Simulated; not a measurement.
# SeHo, a composed functional +U: a self-consistent calculation at fixed positions

Program: an electronic-structure code (development build), plane waves with its own PAW datasets. The cell is a known structure type with other elements put in, then strained and with its atoms displaced. It was generated, and needn't be a real material.

## Input

Lengths are in Å, energies in eV and positions fractional. Keys for the starting density, mixing and convergence are left out.

```yaml
crystal:
  lattice:
    - [0.048247, 2.749061, 2.629092]
    - [2.869911, -0.026644, 2.703983]
    - [2.782679, 2.73672, 0.060588]
  atoms:
    - { symbol: Se, position: [0.540441, 0.477468, 0.493803] }
    - { symbol: Ho, position: [0.00448, 0.926561, 0.044707] }
kpoints:
  mp_grid: { grid: [6, 6, 6], shift: [0.5, 0.5, 0.0] }
magnetization:
  spin_polarized: false
scf:
  occupations: { method: fermi_dirac }
hamiltonian:
  pseudopotentials: { kind: paw }
  xc:
    exchange: { pbe: { weight: 1.0, kappa: 1.133, mu: 0.2776 } }
    correlation: pbe
  hubbard:
    projectors: all-electron-ortho-atomic
    sites: [{ species: Ho, l: f, u_eff: 3.53 }]
basis:
  ecutwfc: 420
```

## Result

- Free energy: -16902.6976 eV per cell, -8451.3488 eV per atom (its zero depends on the PAW datasets)
- Energy extrapolated to zero smearing: -16902.6369 eV per cell
- Valence electrons: 37
- k-points at the start of the run: 108
- Spin: not polarised

Electrons near each atom are the smooth valence density's integral over a sphere (radii in Å: Se 1.40, Ho 1.40). The spheres may overlap, only waves up to 11 Å⁻¹ are summed, and the values aren't ionic charges.

| Atom | Electrons |
|---|---|
| Se 1 | 15.51 |
| Ho 2 | 19.26 |

Eigenvalues of the Hubbard occupation matrices (for one spin):

- Ho 2 4f: 0.01 0.36 0.98 0.99 0.99 0.99 0.99

Long-wave Fourier components of the smooth valence density, as its integral over the cell times exp(-iG·r), in electrons:

| h k l | d, Å | Re | Im |
|---|---|---|---|
| 0 1 0 | 3.223 | 1.43 | 4.76 |
| 1 1 1 | 3.183 | 2.66 | 3.01 |
| 1 0 0 | 3.106 | 3.10 | 2.43 |
| 0 0 1 | 3.089 | 2.19 | -4.30 |
| 0 1 1 | 2.799 | 23.1 | 4.22 |
| 1 0 1 | 2.756 | 22.3 | -6.11 |
| 1 1 0 | 2.634 | 21.1 | 4.04 |
| 1 -1 0 | 1.978 | 15.3 | -7.32 |
| 1 2 1 | 1.968 | 15.1 | 5.80 |
| 1 1 2 | 1.950 | 16.6 | -1.43 |
| 0 1 -1 | 1.909 | 13.9 | 6.73 |
| 2 1 1 | 1.900 | 15.7 | -1.29 |
| 1 0 -1 | 1.872 | 15.3 | 0.06 |
| 0 2 1 | 1.708 | -0.12 | 2.49 |

This state isn't known to be the ground state.
